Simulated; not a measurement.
# B8Re2Bi2, r2SCAN: a self-consistent calculation at fixed positions

Program: an electronic-structure code (development build), plane waves with its own PAW datasets. The cell is a known structure type with other elements put in, at an estimated volume. It was generated, and needn't be a real material.

## Input

Lengths are in Å, energies in eV and positions fractional. Keys for the starting density, mixing and convergence are left out.

```yaml
crystal:
  lattice:
    - [3.707295, 0.0, 0.0]
    - [1.853648, -7.201172, 0.0]
    - [0.0, 0.0, -5.344145]
  atoms:
    - { symbol: B, position: [0.188, 0.624, 0.515] }
    - { symbol: B, position: [0.812, 0.376, 0.015] }
    - { symbol: B, position: [0.812, 0.376, 0.485] }
    - { symbol: B, position: [0.188, 0.624, 0.985] }
    - { symbol: Re, position: [0.0839, 0.8322, 0.75] }
    - { symbol: Re, position: [0.9161, 0.1678, 0.25] }
    - { symbol: Bi, position: [0.312, 0.376, 0.75] }
    - { symbol: Bi, position: [0.688, 0.624, 0.25] }
    - { symbol: B, position: [0.591, 0.818, 0.75] }
    - { symbol: B, position: [0.409, 0.182, 0.25] }
    - { symbol: B, position: [0.0, 0.0, 0.0] }
    - { symbol: B, position: [0.0, 0.0, 0.5] }
kpoints:
  mp_grid: { grid: [5, 3, 4], shift: [0.5, 0.5, 0.0] }
magnetization:
  spin_polarized: false
scf:
  occupations: { method: gaussian, width: 0.1571 }
  lower_state_search: "off"
hamiltonian:
  pseudopotentials: { kind: paw }
  xc: r2scan
basis:
  ecutwfc: 500
```

## Result

- Free energy: -47808.8347 eV per cell, -3984.0696 eV per atom (its zero depends on the PAW datasets)
- Energy extrapolated to zero smearing: -47808.8031 eV per cell
- Valence electrons: 84
- k-points at the start of the run: 24
- Spin: not polarised

Electrons near each atom are the smooth valence density's integral over a sphere (radii in Å: B 1.15, Re 1.40, Bi 1.40). The spheres may overlap, only waves up to 11 Å⁻¹ are summed, and the values aren't ionic charges.

| Atom | Electrons |
|---|---|
| B 1 | 3.13 |
| B 2 | 3.13 |
| B 3 | 3.13 |
| B 4 | 3.13 |
| Re 5 | 15.71 |
| Re 6 | 15.71 |
| Bi 7 | 13.35 |
| Bi 8 | 13.35 |
| B 9 | 3.40 |
| B 10 | 3.40 |
| B 11 | 3.65 |
| B 12 | 3.65 |

Long-wave Fourier components of the smooth valence density, as its integral over the cell times exp(-iG·r), in electrons:

| h k l | d, Å | Re | Im |
|---|---|---|---|
| 0 1 0 | 7.201 | -5.36 | 0.00 |
| 0 1 1 | 4.292 | -8.69 | 0.00 |
| 0 1 -1 | 4.292 | 8.69 | 0.00 |
| 0 2 0 | 3.601 | -8.52 | 0.00 |
| 1 0 0 | 3.590 | 13.2 | 0.00 |
| 1 1 0 | 3.590 | 13.2 | 0.00 |
| 0 2 1 | 2.986 | -31.5 | 0.00 |
| 0 2 -1 | 2.986 | 31.5 | 0.00 |
| 1 0 1 | 2.980 | 21.9 | 0.00 |
| 1 0 -1 | 2.980 | -21.9 | 0.00 |
| 1 1 1 | 2.980 | -21.9 | 0.00 |
| 1 1 -1 | 2.980 | 21.9 | 0.00 |
| 1 2 0 | 2.934 | 12.1 | 0.00 |
| 1 -1 0 | 2.934 | 12.1 | 0.00 |

This state isn't known to be the ground state.
